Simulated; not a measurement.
# ErRhSb, r2SCAN: a self-consistent calculation at fixed positions

Program: an electronic-structure code (development build), plane waves with its own PAW datasets. The cell is a known structure type with other elements put in, at an estimated volume. It was generated, and needn't be a real material.

## Input

Lengths are in Å, energies in eV and positions fractional. Keys for the starting density, mixing and convergence are left out.

```yaml
crystal:
  lattice:
    - [0.0, 3.176435, 3.176435]
    - [3.176435, 0.0, 3.176435]
    - [3.176435, 3.176435, 0.0]
  atoms:
    - { symbol: Er, position: [0.5, 0.5, 0.5] }
    - { symbol: Rh, position: [0.25, 0.25, 0.25] }
    - { symbol: Sb, position: [0.0, 0.0, 0.0] }
kpoints:
  mp_grid: { grid: [5, 5, 5], shift: [0.0, 0.0, 0.0] }
magnetization:
  spin_polarized: false
scf:
  occupations: { method: gaussian, width: 0.0477 }
  lower_state_search: standard
hamiltonian:
  pseudopotentials: { kind: paw }
  xc: r2scan
basis:
  ecutwfc: 500
```

## Result

- Free energy: -25013.3973 eV per cell, -8337.7991 eV per atom (its zero depends on the PAW datasets)
- Energy extrapolated to zero smearing: -25013.3844 eV per cell
- Valence electrons: 54
- k-points at the start of the run: 63 (the crystal's symmetry wasn't imposed)
- Spin: not polarised

Electrons near each atom are the smooth valence density's integral over a sphere (radii in Å: Er 1.40, Rh 1.40, Sb 1.40). The spheres may overlap, only waves up to 11 Å⁻¹ are summed, and the values aren't ionic charges.

| Atom | Electrons |
|---|---|
| Er 1 | 20.17 |
| Rh 2 | 16.54 |
| Sb 3 | 13.29 |

Long-wave Fourier components of the smooth valence density, as the integral over the cell of the density times exp(-iG·r), in electrons:

| h k l | d, Å | Re | Im |
|---|---|---|---|
| 0 0 1 | 3.668 | -5.98 | -12.5 |
| 0 1 0 | 3.668 | -5.98 | -12.5 |
| 1 0 0 | 3.668 | -5.98 | -12.5 |
| 1 1 1 | 3.668 | -5.98 | 12.5 |
| 0 1 1 | 3.176 | 13.1 | 0.00 |
| 1 0 1 | 3.176 | 13.1 | 0.00 |
| 1 1 0 | 3.176 | 13.1 | 0.00 |
| 0 1 -1 | 2.246 | 26.1 | 0.00 |
| 1 0 -1 | 2.246 | 26.1 | 0.00 |
| 1 1 2 | 2.246 | 26.1 | 0.00 |
| 1 2 1 | 2.246 | 26.1 | 0.00 |
| 1 -1 0 | 2.246 | 26.1 | 0.00 |
| 2 1 1 | 2.246 | 26.1 | 0.00 |
| 0 1 2 | 1.915 | -4.19 | 6.14 |

This state isn't known to be the ground state. Spin polarisation was switched off, and a magnetic state may lie much lower.
